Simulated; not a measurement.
# LaSi2Pd2, r2SCAN: a self-consistent calculation at fixed positions

Program: an electronic-structure code (development build), plane waves with its own PAW datasets. The cell is a known structure type with other elements put in, at an estimated volume. It was generated, and needn't be a real material.

## Input

Lengths are in Å, energies in eV and positions fractional. Keys for the starting density, mixing and convergence are left out.

```yaml
crystal:
  lattice:
    - [0.0, 4.160548, 0.0]
    - [4.160548, 0.0, 0.0]
    - [2.080274, 2.080274, -4.882912]
  atoms:
    - { symbol: La, position: [0.0, 0.0, 0.0] }
    - { symbol: Si, position: [0.39, 0.39, 0.22] }
    - { symbol: Si, position: [0.61, 0.61, 0.78] }
    - { symbol: Pd, position: [0.75, 0.25, 0.5] }
    - { symbol: Pd, position: [0.25, 0.75, 0.5] }
kpoints:
  mp_grid: { grid: [5, 5, 4], shift: [0.5, 0.5, 0.0] }
magnetization:
  spin_polarized: false
scf:
  occupations: { method: fermi_dirac }
  lower_state_search: "off"
hamiltonian:
  pseudopotentials: { kind: paw }
  xc: r2scan
basis:
  ecutwfc: 500
```

## Result

- Free energy: -21518.6987 eV per cell, -4303.7397 eV per atom (its zero depends on the PAW datasets)
- Energy extrapolated to zero smearing: -21518.6567 eV per cell
- Valence electrons: 55
- k-points at the start of the run: 33
- Spin: not polarised

Electrons near each atom are the smooth valence density's integral over a sphere (radii in Å: La 1.40, Si 1.40, Pd 1.40). The spheres may overlap, only waves up to 11 Å⁻¹ are summed, and the values aren't ionic charges.

| Atom | Electrons |
|---|---|
| La 1 | 8.30 |
| Si 2 | 3.86 |
| Si 3 | 3.86 |
| Pd 4 | 17.58 |
| Pd 5 | 17.58 |

Long-wave Fourier components of the smooth valence density, as its integral over the cell times exp(-iG·r), in electrons:

| h k l | d, Å | Re | Im |
|---|---|---|---|
| 0 0 1 | 4.883 | -22.0 | 0.00 |
| 0 1 0 | 3.828 | 2.78 | 0.00 |
| 0 1 1 | 3.828 | 2.78 | 0.00 |
| 1 0 0 | 3.828 | 2.78 | 0.00 |
| 1 0 1 | 3.828 | 2.78 | 0.00 |
| 1 1 1 | 2.942 | -17.1 | 0.00 |
| 1 -1 0 | 2.942 | -17.1 | 0.00 |
| 0 1 2 | 2.564 | 3.41 | 0.00 |
| 0 1 -1 | 2.564 | 3.41 | 0.00 |
| 1 0 2 | 2.564 | 3.41 | 0.00 |
| 1 0 -1 | 2.564 | 3.41 | 0.00 |
| 1 1 0 | 2.520 | 22.9 | 0.00 |
| 1 1 2 | 2.520 | 22.9 | 0.00 |
| 1 -1 1 | 2.520 | 22.9 | 0.00 |

This state isn't known to be the ground state.
